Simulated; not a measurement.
# O10Sr2CsTa3, r2SCAN: a self-consistent calculation at fixed positions

Program: an electronic-structure code (development build), plane waves with its own PAW datasets. The cell is strained, with displaced atoms. It was generated, and needn't be a real material.

## Input

Lengths are in Å, energies in eV and positions fractional. Keys for the starting density, mixing and convergence are left out.

```yaml
crystal:
  lattice:
    - [3.87264602, 0.05004126, 0.02200499]
    - [0.05004126, 3.86654451, -0.09041744]
    - [0.08768079, -0.36027603, 15.30246503]
  atoms:
    - { symbol: O, position: [0.03355296, 0.46672151, 0.25300546] }
    - { symbol: O, position: [0.51439142, 0.03024131, 0.25820185] }
    - { symbol: O, position: [0.03037985, 0.50212042, 0.74810564] }
    - { symbol: O, position: [0.46782774, 0.00495148, 0.74137512] }
    - { symbol: Sr, position: [0.46256469, 0.51668672, 0.13731309] }
    - { symbol: Sr, position: [0.48406807, 0.52320977, 0.85347061] }
    - { symbol: O, position: [0.00638044, 0.01028265, 0.39824586] }
    - { symbol: O, position: [0.99629048, 0.02605455, 0.59713664] }
    - { symbol: Cs, position: [0.4939639, 0.49529942, 0.49927996] }
    - { symbol: Ta, position: [0.03748809, 0.00420758, 0.29308814] }
    - { symbol: Ta, position: [0.98137714, 0.00414077, 0.71702317] }
    - { symbol: O, position: [0.99443713, 0.98452514, 0.13045024] }
    - { symbol: O, position: [0.97722758, 0.01519604, 0.86840589] }
    - { symbol: O, position: [0.0236738, 0.48750924, 0.00295418] }
    - { symbol: O, position: [0.4879663, 0.96627853, 0.99528367] }
    - { symbol: Ta, position: [0.99966175, 0.99856402, 0.99432227] }
kpoints:
  mp_grid: { grid: [5, 5, 2], shift: [0.5, 0.0, 0.0] }
magnetization:
  spin_polarized: false
scf:
  occupations: { method: fermi_dirac, width: 0.0984 }
  lower_state_search: "off"
hamiltonian:
  pseudopotentials: { kind: paw }
  xc: r2scan
basis:
  ecutwfc: 500
```

## Result

- Free energy: -48337.4733 eV per cell, -3021.0921 eV per atom (its zero depends on the PAW datasets)
- Energy extrapolated to zero smearing: -48337.4732 eV per cell
- Valence electrons: 128
- k-points at the start of the run: 26
- Spin: not polarised

Electrons near each atom are the smooth valence density's integral over a sphere (radii in Å: O 0.95, Sr 1.40, Cs 1.40, Ta 1.40). The spheres may overlap, only waves up to 11 Å⁻¹ are summed, and the values aren't ionic charges.

| Atom | Electrons |
|---|---|
| O 1 | 5.83 |
| O 2 | 5.82 |
| O 3 | 5.85 |
| O 4 | 5.87 |
| Sr 5 | 8.08 |
| Sr 6 | 8.12 |
| O 7 | 6.02 |
| O 8 | 5.71 |
| Cs 9 | 6.70 |
| Ta 10 | 12.68 |
| Ta 11 | 11.95 |
| O 12 | 5.71 |
| O 13 | 5.81 |
| O 14 | 5.89 |
| O 15 | 5.90 |
| Ta 16 | 12.19 |

Long-wave Fourier components of the smooth valence density, as the integral over the cell of the density times exp(-iG·r), in electrons:

| h k l | d, Å | Re | Im |
|---|---|---|---|
| 0 0 1 | 15.289 | 19.6 | 0.82 |
| 0 0 2 | 7.644 | -13.8 | 2.11 |
| 0 0 3 | 5.096 | 11.3 | -1.03 |
| 1 0 0 | 3.872 | 28.4 | -6.10 |
| 0 1 0 | 3.862 | 28.5 | -1.63 |
| 0 0 4 | 3.822 | 22.9 | -1.78 |
| 0 1 -1 | 3.787 | 0.65 | 2.65 |
| 1 0 1 | 3.764 | -2.13 | -1.19 |
| 1 0 -1 | 3.742 | 2.80 | -1.13 |
| 0 1 1 | 3.704 | -1.77 | 3.21 |
| 0 1 -2 | 3.515 | -5.46 | 0.35 |
| 1 0 2 | 3.471 | -4.59 | 3.13 |
| 1 0 -2 | 3.437 | -4.75 | 1.34 |
| 0 1 2 | 3.384 | -4.45 | 4.29 |

This state isn't known to be the ground state.
